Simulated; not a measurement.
# Rh2F6, a composed functional: a self-consistent calculation at fixed positions

Program: an electronic-structure code (development build), plane waves with its own PAW datasets. The cell is a known structure type with other elements put in, at an estimated volume. It was generated, and needn't be a real material.

## Input

Lengths are in Å, energies in eV and positions fractional. Keys for the starting density, mixing and convergence are left out.

```yaml
crystal:
  lattice:
    - [0.0, -2.730805, 4.024475]
    - [2.212898, -1.600105, -4.024475]
    - [3.131604, 1.600105, 4.024475]
  atoms:
    - { symbol: Rh, position: [0.0, 0.0, 0.0] }
    - { symbol: Rh, position: [0.5, 0.5, 0.5] }
    - { symbol: F, position: [0.417, 0.917, 0.75] }
    - { symbol: F, position: [0.083, 0.25, 0.75] }
    - { symbol: F, position: [0.75, 0.583, 0.75] }
    - { symbol: F, position: [0.583, 0.083, 0.25] }
    - { symbol: F, position: [0.917, 0.75, 0.25] }
    - { symbol: F, position: [0.25, 0.417, 0.25] }
kpoints:
  mp_grid: { grid: [5, 5, 4], shift: [0.5, 0.5, 0.0] }
magnetization:
  spin_polarized: false
scf:
  occupations: { method: methfessel_paxton, width: 0.1533 }
  lower_state_search: "off"
hamiltonian:
  pseudopotentials: { kind: paw }
  xc: { exchange: r2scan, correlation: pbe }
basis:
  ecutwfc: 500
```

## Result

- Free energy: -17685.6848 eV per cell, -2210.7106 eV per atom (its zero depends on the PAW datasets)
- Energy extrapolated to zero smearing: -17685.6848 eV per cell
- Valence electrons: 76
- k-points at the start of the run: 33
- Spin: not polarised

Electrons near each atom are the smooth valence density's integral over a sphere (radii in Å: Rh 1.40, F 0.96). The spheres may overlap, only waves up to 11 Å⁻¹ are summed, and the values aren't ionic charges.

| Atom | Electrons |
|---|---|
| Rh 1 | 16.53 |
| Rh 2 | 16.53 |
| F 3 | 6.76 |
| F 4 | 6.76 |
| F 5 | 6.76 |
| F 6 | 6.76 |
| F 7 | 6.76 |
| F 8 | 6.76 |

Long-wave Fourier components of the smooth valence density, as its integral over the cell times exp(-iG·r), in electrons:

| h k l | d, Å | Re | Im |
|---|---|---|---|
| 0 1 -1 | 3.584 | 23.6 | 0.00 |
| 1 0 1 | 3.584 | 23.6 | 0.00 |
| 1 -1 0 | 3.584 | 23.6 | 0.00 |
| 1 0 -1 | 2.651 | 18.9 | 0.00 |
| 0 1 1 | 2.651 | 18.9 | 0.00 |
| 1 -1 2 | 2.651 | 18.9 | 0.00 |
| 1 1 0 | 2.432 | 3.04 | 0.00 |
| 1 -2 1 | 2.432 | 3.04 | 0.00 |
| 2 -1 1 | 2.432 | 3.04 | 0.00 |
| 0 0 2 | 2.274 | -11.0 | 0.00 |
| 1 -2 0 | 2.144 | -22.2 | 0.00 |
| 2 -1 0 | 2.144 | 22.2 | 0.00 |
| 1 1 1 | 2.144 | 22.2 | 0.00 |
| 1 1 -1 | 2.144 | -22.2 | 0.00 |

This state isn't known to be the ground state.
